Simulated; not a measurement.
# PtIn2, r2SCAN: a self-consistent calculation at fixed positions

Program: an electronic-structure code (development build), plane waves with its own PAW datasets. The cell is strained, with displaced atoms. It was generated, and needn't be a real material.

## Input

Lengths are in Å, energies in eV and positions fractional. Keys for the starting density, mixing and convergence are left out.

```yaml
crystal:
  lattice:
    - [0.038795, 3.038665, 3.115533]
    - [3.214783, -0.045472, 3.1998]
    - [3.275396, 3.183545, -0.106085]
  atoms:
    - { symbol: Pt, position: [0.049983, 0.998092, 0.958723] }
    - { symbol: In, position: [0.243691, 0.21262, 0.282091] }
    - { symbol: In, position: [0.753117, 0.755903, 0.728945] }
kpoints:
  mp_grid: { grid: [5, 5, 5], shift: [0.0, 0.5, 0.0] }
magnetization:
  spin_polarized: false
scf:
  occupations: { method: fermi_dirac }
  lower_state_search: "off"
hamiltonian:
  pseudopotentials: { kind: paw }
  xc: r2scan
basis:
  ecutwfc: 500
```

## Result

- Free energy: -23761.8810 eV per cell, -7920.6270 eV per atom (its zero depends on the PAW datasets)
- Energy extrapolated to zero smearing: -23761.8637 eV per cell
- Valence electrons: 44
- k-points at the start of the run: 63
- Spin: not polarised

Electrons near each atom are the smooth valence density's integral over a sphere (radii in Å: Pt 1.40, In 1.40). The spheres may overlap, only waves up to 11 Å⁻¹ are summed, and the values aren't ionic charges.

| Atom | Electrons |
|---|---|
| Pt 1 | 17.21 |
| In 2 | 11.56 |
| In 3 | 11.58 |

Long-wave Fourier components of the smooth valence density, as the integral over the cell of the density times exp(-iG·r), in electrons:

| h k l | d, Å | Re | Im |
|---|---|---|---|
| 0 0 1 | 3.803 | 9.66 | 3.50 |
| 0 1 0 | 3.708 | 15.3 | 0.39 |
| 1 1 1 | 3.637 | 12.7 | -0.56 |
| 1 0 0 | 3.577 | 12.5 | -3.92 |
| 0 1 1 | 3.224 | -4.78 | 2.10 |
| 1 1 0 | 3.206 | -4.59 | -5.18 |
| 1 0 1 | 3.128 | -4.17 | -0.24 |
| 0 1 -1 | 2.309 | 18.6 | -0.50 |
| 1 1 2 | 2.281 | 18.8 | 2.13 |
| 1 0 -1 | 2.280 | 17.6 | -3.75 |
| 1 2 1 | 2.268 | 18.8 | 1.69 |
| 1 -1 0 | 2.211 | 17.9 | -3.36 |
| 2 1 1 | 2.175 | 17.4 | -1.65 |
| 1 1 -1 | 1.972 | 8.22 | -2.88 |

This state isn't known to be the ground state.
